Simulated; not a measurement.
# Co2VGa, a composed functional: a self-consistent calculation at fixed positions

Program: an electronic-structure code (development build), plane waves with its own PAW datasets. The cell matches entry 1524871 of the Crystallography Open Database, at 0.967 times its volume per atom.

## Input

Lengths are in Å, energies in eV and positions fractional. Keys for the starting density, mixing and convergence are left out.

```yaml
crystal:
  lattice:
    - [0.0, 2.85841791, 2.85841791]
    - [2.85841791, 0.0, 2.85841791]
    - [2.85841791, 2.85841791, 0.0]
  atoms:
    - { symbol: Co, position: [0.25, 0.25, 0.25] }
    - { symbol: Co, position: [0.75, 0.75, 0.75] }
    - { symbol: V, position: [0.5, 0.5, 0.5] }
    - { symbol: Ga, position: [0.0, 0.0, 0.0] }
kpoints:
  mp_grid: { grid: [5, 5, 5], shift: [0.0, 0.0, 0.0] }
magnetization:
  spin_polarized: false
scf:
  occupations: { method: cold, width: 0.0161 }
  lower_state_search: "off"
hamiltonian:
  pseudopotentials: { kind: paw }
  xc: { exchange: slater, correlation: lyp }
basis:
  ecutwfc: 420
```

## Result

- Free energy: -16579.4263 eV per cell, -4144.8566 eV per atom (its zero depends on the PAW datasets)
- Energy extrapolated to zero smearing: -16579.4262 eV per cell
- Valence electrons: 60
- k-points at the start of the run: 10
- Spin: not polarised

Electrons near each atom are the smooth valence density's integral over a sphere (radii in Å: Co 1.39, V 1.40, Ga 1.40). The spheres may overlap, only waves up to 11 Å⁻¹ are summed, and the values aren't ionic charges.

| Atom | Electrons |
|---|---|
| Co 1 | 17.04 |
| Co 2 | 17.04 |
| V 3 | 12.42 |
| Ga 4 | 12.62 |

Long-wave Fourier components of the smooth valence density, as its integral over the cell times exp(-iG·r), in electrons:

| h k l | d, Å | Re | Im |
|---|---|---|---|
| 0 0 1 | 3.301 | 0.68 | 0.00 |
| 0 1 0 | 3.301 | 0.68 | 0.00 |
| 1 0 0 | 3.301 | 0.68 | 0.00 |
| 1 1 1 | 3.301 | 0.68 | 0.00 |
| 0 1 1 | 2.858 | -7.74 | 0.00 |
| 1 0 1 | 2.858 | -7.74 | 0.00 |
| 1 1 0 | 2.858 | -7.74 | 0.00 |
| 0 1 -1 | 2.021 | 31.9 | 0.00 |
| 1 0 -1 | 2.021 | 31.9 | 0.00 |
| 1 1 2 | 2.021 | 31.9 | 0.00 |
| 1 2 1 | 2.021 | 31.9 | 0.00 |
| 1 -1 0 | 2.021 | 31.9 | 0.00 |
| 2 1 1 | 2.021 | 31.9 | 0.00 |
| 0 1 2 | 1.724 | 1.48 | 0.00 |

This state isn't known to be the ground state.
